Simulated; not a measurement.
# NaHI2, a composed functional: a self-consistent calculation at fixed positions

Program: an electronic-structure code (development build), plane waves with its own PAW datasets. The cell is a known structure type with other elements put in, at an estimated volume. It was generated, and needn't be a real material.

## Input

Lengths are in Å, energies in eV and positions fractional. Keys for the starting density, mixing and convergence are left out.

```yaml
crystal:
  lattice:
    - [1.561729, -4.287304, 0.0]
    - [0.0, 2.428087, -3.863207]
    - [5.103979, 4.287304, 0.0]
  atoms:
    - { symbol: Na, position: [0.0, 0.0, 0.0] }
    - { symbol: H, position: [0.5, 0.5, 0.5] }
    - { symbol: I, position: [0.41, 0.59, 0.23] }
    - { symbol: I, position: [0.59, 0.41, 0.77] }
kpoints:
  mp_grid: { grid: [3, 3, 2], shift: [0, 0, 0] }
magnetization:
  spin_polarized: false
scf:
  occupations: { method: fermi_dirac }
hamiltonian:
  pseudopotentials: { kind: paw }
  xc: { preset: r2scan0, exx: 0.246 }
basis:
  ecutwfc: 500
```

## Result

The hybrid ran on the mesh above. Its free energy and density were then corrected to a 5×5×3 mesh, by adding the change that an r2SCAN run showed between the two meshes.

- Free energy: -16562.1992 eV per cell, -4140.5498 eV per atom (its zero depends on the PAW datasets)
- Valence electrons: 44
- k-points at the start of the run: 8
- Spin: not polarised

Electrons near each atom are the smooth valence density's integral over a sphere (radii in Å: Na 1.40, H 0.66, I 1.40). The spheres may overlap, only waves up to 11 Å⁻¹ are summed, and the values aren't ionic charges.

| Atom | Electrons |
|---|---|
| Na 1 | 8.32 |
| H 2 | 0.78 |
| I 3 | 15.33 |
| I 4 | 15.33 |

Long-wave Fourier components of the smooth valence density, as its integral over the cell times exp(-iG·r), in electrons:

| h k l | d, Å | Re | Im |
|---|---|---|---|
| 0 0 1 | 6.123 | 11.0 | 0.00 |
| 1 0 0 | 3.863 | -14.0 | 0.00 |
| 1 -1 -1 | 3.863 | -14.0 | 0.00 |
| 0 1 0 | 3.863 | -14.0 | 0.00 |
| 1 -1 0 | 3.630 | 17.8 | 0.00 |
| 0 1 1 | 3.630 | 17.8 | 0.00 |
| 1 0 -1 | 3.630 | 17.8 | 0.00 |
| 0 0 2 | 3.062 | -12.8 | 0.00 |
| 1 0 1 | 2.995 | -5.68 | 0.00 |
| 0 1 -1 | 2.995 | -5.68 | 0.00 |
| 1 -1 -2 | 2.995 | -5.68 | 0.00 |
| 0 1 2 | 2.691 | 23.3 | 0.00 |
| 1 0 -2 | 2.691 | 23.3 | 0.00 |
| 1 -1 1 | 2.691 | 23.3 | 0.00 |

This state isn't known to be the ground state.
